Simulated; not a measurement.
# YSnB2O6Zr2Pd, PBEsol: a self-consistent calculation at fixed positions

Program: an electronic-structure code (development build), plane waves with its own PAW datasets. The cell is a stack of two films. It was generated, and needn't be a real material.

## Input

Lengths are in Å, energies in eV and positions fractional. Keys for the starting density, mixing and convergence are left out.

```yaml
crystal:
  lattice:
    - [4.911485, 0.010475, -0.020159]
    - [2.467807, 5.637949, 0.019005]
    - [-0.028869, 0.036156, 7.104824]
  atoms:
    - { symbol: "Y", position: [0.253543, 0.892259, 0.374741] }
    - { symbol: Sn, position: [0.987666, 0.506932, 0.060858] }
    - { symbol: B, position: [0.939515, 0.587103, 0.536399] }
    - { symbol: B, position: [0.588434, 0.237025, 0.242901] }
    - { symbol: O, position: [0.174609, 0.721923, 0.079639] }
    - { symbol: O, position: [0.2077, 0.567653, 0.544728] }
    - { symbol: O, position: [0.74158, 0.652625, 0.347514] }
    - { symbol: O, position: [0.743121, 0.275128, 0.068549] }
    - { symbol: O, position: [0.303577, 0.248623, 0.208145] }
    - { symbol: O, position: [0.726083, 0.170933, 0.409191] }
    - { symbol: Zr, position: [0.27764, 0.219809, 0.816794] }
    - { symbol: Zr, position: [0.96028, 0.83221, 0.794594] }
    - { symbol: Pd, position: [0.607319, 0.541042, 0.803757] }
kpoints:
  mp_grid: { grid: [4, 3, 3], shift: [0.5, 0.0, 0.5] }
magnetization:
  spin_polarized: false
scf:
  occupations: { method: fermi_dirac, width: 0.0311 }
  lower_state_search: "off"
hamiltonian:
  pseudopotentials: { kind: paw }
  xc: pbesol
basis:
  ecutwfc: 420
```

## Result

- Free energy: -28579.1952 eV per cell, -2198.3996 eV per atom (its zero depends on the PAW datasets)
- Energy extrapolated to zero smearing: -28579.1781 eV per cell
- Valence electrons: 109
- k-points at the start of the run: 18
- Spin: not polarised

Electrons near each atom are the smooth valence density's integral over a sphere (radii in Å: Y 1.40, Sn 1.40, B 1.15, O 0.95, Zr 1.40, Pd 1.40). The spheres may overlap, only waves up to 11 Å⁻¹ are summed, and the values aren't ionic charges.

| Atom | Electrons |
|---|---|
| Y 1 | 8.70 |
| Sn 2 | 13.02 |
| B 3 | 4.20 |
| B 4 | 4.94 |
| O 5 | 5.69 |
| O 6 | 5.88 |
| O 7 | 5.65 |
| O 8 | 5.68 |
| O 9 | 5.87 |
| O 10 | 5.80 |
| Zr 11 | 10.02 |
| Zr 12 | 10.06 |
| Pd 13 | 17.23 |

Long-wave Fourier components of the smooth valence density, as its integral over the cell times exp(-iG·r), in electrons:

| h k l | d, Å | Re | Im |
|---|---|---|---|
| 0 0 1 | 7.104 | 13.3 | 5.10 |
| 0 1 0 | 5.633 | -23.0 | 4.10 |
| 1 1 0 | 4.509 | 0.89 | 1.22 |
| 1 0 0 | 4.495 | 6.52 | -0.57 |
| 0 1 1 | 4.436 | -18.6 | -14.2 |
| 0 1 -1 | 4.392 | -6.31 | 2.07 |
| 1 0 -1 | 3.819 | 9.58 | 6.25 |
| 1 1 -1 | 3.813 | -6.96 | -5.40 |
| 1 1 1 | 3.801 | -3.25 | 2.69 |
| 1 0 1 | 3.779 | 3.19 | -2.46 |
| 0 0 2 | 3.552 | -8.34 | 12.4 |
| 0 1 2 | 3.019 | -7.95 | 9.30 |
| 0 1 -2 | 2.991 | -0.36 | -6.88 |
| 1 2 0 | 2.989 | 8.50 | 14.0 |

This state isn't known to be the ground state.
